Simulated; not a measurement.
# AuBC4N4, PBE: a self-consistent calculation at fixed positions

Program: an electronic-structure code (development build), plane waves with its own PAW datasets. The cell is a slab in vacuum. It was generated, and needn't be a real material.

## Input

Lengths are in Å, energies in eV and positions fractional. Keys for the starting density, mixing and convergence are left out.

```yaml
crystal:
  lattice:
    - [5.710867, 0.0, 0.0]
    - [-0.004345, -5.633614, 0.0]
    - [0.0, 0.0, 12.899834]
  atoms:
    - { symbol: Au, position: [0.485565, 0.513275, 0.263276] }
    - { symbol: B, position: [0.986511, 0.998626, 0.034544] }
    - { symbol: C, position: [0.832173, 0.166388, 0.104515] }
    - { symbol: C, position: [0.158933, 0.851276, 0.113585] }
    - { symbol: C, position: [0.168728, 0.179768, 0.401105] }
    - { symbol: C, position: [0.827859, 0.835889, 0.407289] }
    - { symbol: "N", position: [0.702192, 0.281031, 0.162603] }
    - { symbol: "N", position: [0.293728, 0.710129, 0.169963] }
    - { symbol: "N", position: [0.297325, 0.297442, 0.349111] }
    - { symbol: "N", position: [0.73099, 0.703889, 0.346988] }
kpoints:
  mp_grid: { grid: [3, 3, 1], shift: [0.5, 0.5, 0.0] }
magnetization:
  spin_polarized: false
scf:
  occupations: { method: fermi_dirac }
  lower_state_search: "off"
hamiltonian:
  pseudopotentials: { kind: paw }
  xc: pbe
basis:
  ecutwfc: 420
```

## Result

- Free energy: -15831.0729 eV per cell, -1583.1073 eV per atom (its zero depends on the PAW datasets)
- Energy extrapolated to zero smearing: -15830.9400 eV per cell
- Valence electrons: 58
- k-points at the start of the run: 5
- Spin: not polarised

Electrons near each atom are the smooth valence density's integral over a sphere (radii in Å: Au 1.40, B 1.15, C 1.06, N 1.02). The spheres may overlap, only waves up to 11 Å⁻¹ are summed, and the values aren't ionic charges.

| Atom | Electrons |
|---|---|
| Au 1 | 18.09 |
| B 2 | 2.81 |
| C 3 | 4.44 |
| C 4 | 4.10 |
| C 5 | 4.25 |
| C 6 | 4.19 |
| N 7 | 5.08 |
| N 8 | 5.01 |
| N 9 | 5.33 |
| N 10 | 5.24 |

Long-wave Fourier components of the smooth valence density, as its integral over the cell times exp(-iG·r), in electrons:

| h k l | d, Å | Re | Im |
|---|---|---|---|
| 0 0 1 | 12.900 | -0.12 | -44.6 |
| 0 0 2 | 6.450 | -18.0 | 2.29 |
| 1 0 0 | 5.711 | -11.5 | -1.01 |
| 0 1 0 | 5.634 | -11.6 | 0.98 |
| 1 0 1 | 5.222 | 1.69 | 15.4 |
| 1 0 -1 | 5.222 | 4.65 | -14.4 |
| 0 1 1 | 5.163 | 5.27 | 14.5 |
| 0 1 -1 | 5.163 | 2.84 | -15.3 |
| 0 0 3 | 4.300 | 3.43 | -0.21 |
| 1 0 2 | 4.276 | 19.7 | -0.95 |
| 1 0 -2 | 4.276 | 18.9 | 5.19 |
| 0 1 2 | 4.243 | 18.9 | -6.11 |
| 0 1 -2 | 4.243 | 19.6 | 2.66 |
| 1 -1 0 | 4.012 | 19.9 | 2.14 |

This state isn't known to be the ground state.
